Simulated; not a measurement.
# Ce2Au4, PBE with spin-orbit coupling: a self-consistent calculation at fixed positions

Program: an electronic-structure code (development build), plane waves with its own PAW datasets. The cell is a known structure type with other elements put in, at an estimated volume. It was generated, and needn't be a real material.

## Input

Lengths are in Å, energies in eV and positions fractional. Keys for the starting density, mixing and convergence are left out.

```yaml
crystal:
  lattice:
    - [3.472496, 6.944992, 3.472496]
    - [3.472496, 0.0, 3.472496]
    - [-3.472496, 0.0, 3.472496]
  atoms:
    - { symbol: Ce, position: [0.0, 0.0, 0.0], spin: 1, spin_axis: [-0.70711, 0.0, 0.70711] }
    - { symbol: Ce, position: [0.5, 0.0, 0.5], spin: 1, spin_axis: [-0.70711, 0.0, 0.70711] }
    - { symbol: Au, position: [0.25, 0.25, 0.0] }
    - { symbol: Au, position: [0.75, 0.25, 0.5] }
    - { symbol: Au, position: [0.25, 0.75, 0.5] }
    - { symbol: Au, position: [0.75, 0.75, 0.0] }
kpoints:
  mp_grid: { grid: [3, 5, 4], shift: [0.0, 0.5, 0.5] }
magnetization:
  noncollinear: true
  spin_orbit: true
scf:
  occupations: { method: fermi_dirac, width: 0.0323 }
hamiltonian:
  pseudopotentials: { kind: paw_fr }
  xc: pbe
basis:
  ecutwfc: 420
```

## Result

- Free energy: -65912.4429 eV per cell, -10985.4071 eV per atom (its zero depends on the PAW datasets)
- Energy extrapolated to zero smearing: -65912.4191 eV per cell
- Valence electrons: 100
- k-points at the start of the run: 60 (the crystal's symmetry wasn't imposed)
- Spin: spinor wavefunctions
- Total spin moment of the cell: about (-1.0, 0.0, 1.0) μB

Electrons near each atom are the smooth valence density's integral over a sphere (radii in Å: Ce 1.40, Au 1.40). The spheres may overlap, only waves up to 11 Å⁻¹ are summed, and the values aren't ionic charges. The spin moments are the program's own, under a smooth weight round each atom that overlaps its neighbours', so an atom can show some of a neighbour's spin and they needn't add up to the total.

| Atom | Electrons | Spin moment (x, y, z), μB |
|---|---|---|
| Ce 1 | 9.33 | -0.35, 0.00, 0.35 |
| Ce 2 | 9.33 | -0.35, 0.00, 0.35 |
| Au 3 | 17.82 | 0.00, 0.00, 0.00 |
| Au 4 | 17.82 | 0.00, 0.00, 0.00 |
| Au 5 | 17.82 | 0.00, 0.00, 0.00 |
| Au 6 | 17.82 | 0.00, 0.00, 0.00 |

Long-wave Fourier components of the smooth valence density, as its integral over the cell times exp(-iG·r), in electrons:

| h k l | d, Å | Re | Im |
|---|---|---|---|
| 0 1 0 | 4.010 | 13.3 | 0.00 |
| 1 0 1 | 4.010 | 13.3 | 0.00 |
| 1 0 -1 | 4.010 | 13.3 | 0.00 |
| 2 1 0 | 4.010 | 13.3 | 0.00 |
| 1 1 1 | 3.473 | -41.1 | 0.00 |
| 1 1 -1 | 3.473 | -41.1 | 0.00 |
| 2 0 0 | 3.473 | -41.1 | 0.00 |
| 0 0 2 | 2.455 | 44.0 | 0.00 |
| 1 -1 1 | 2.455 | 44.0 | 0.00 |
| 1 -1 -1 | 2.455 | 44.0 | 0.00 |
| 2 2 0 | 2.455 | 44.0 | 0.00 |
| 3 1 1 | 2.455 | 44.0 | 0.00 |
| 3 1 -1 | 2.455 | 44.0 | 0.00 |
| 0 1 2 | 2.094 | 3.66 | 0.00 |

This state isn't known to be the ground state. An open f shell has many self-consistent states, and a run often ends in a higher one.
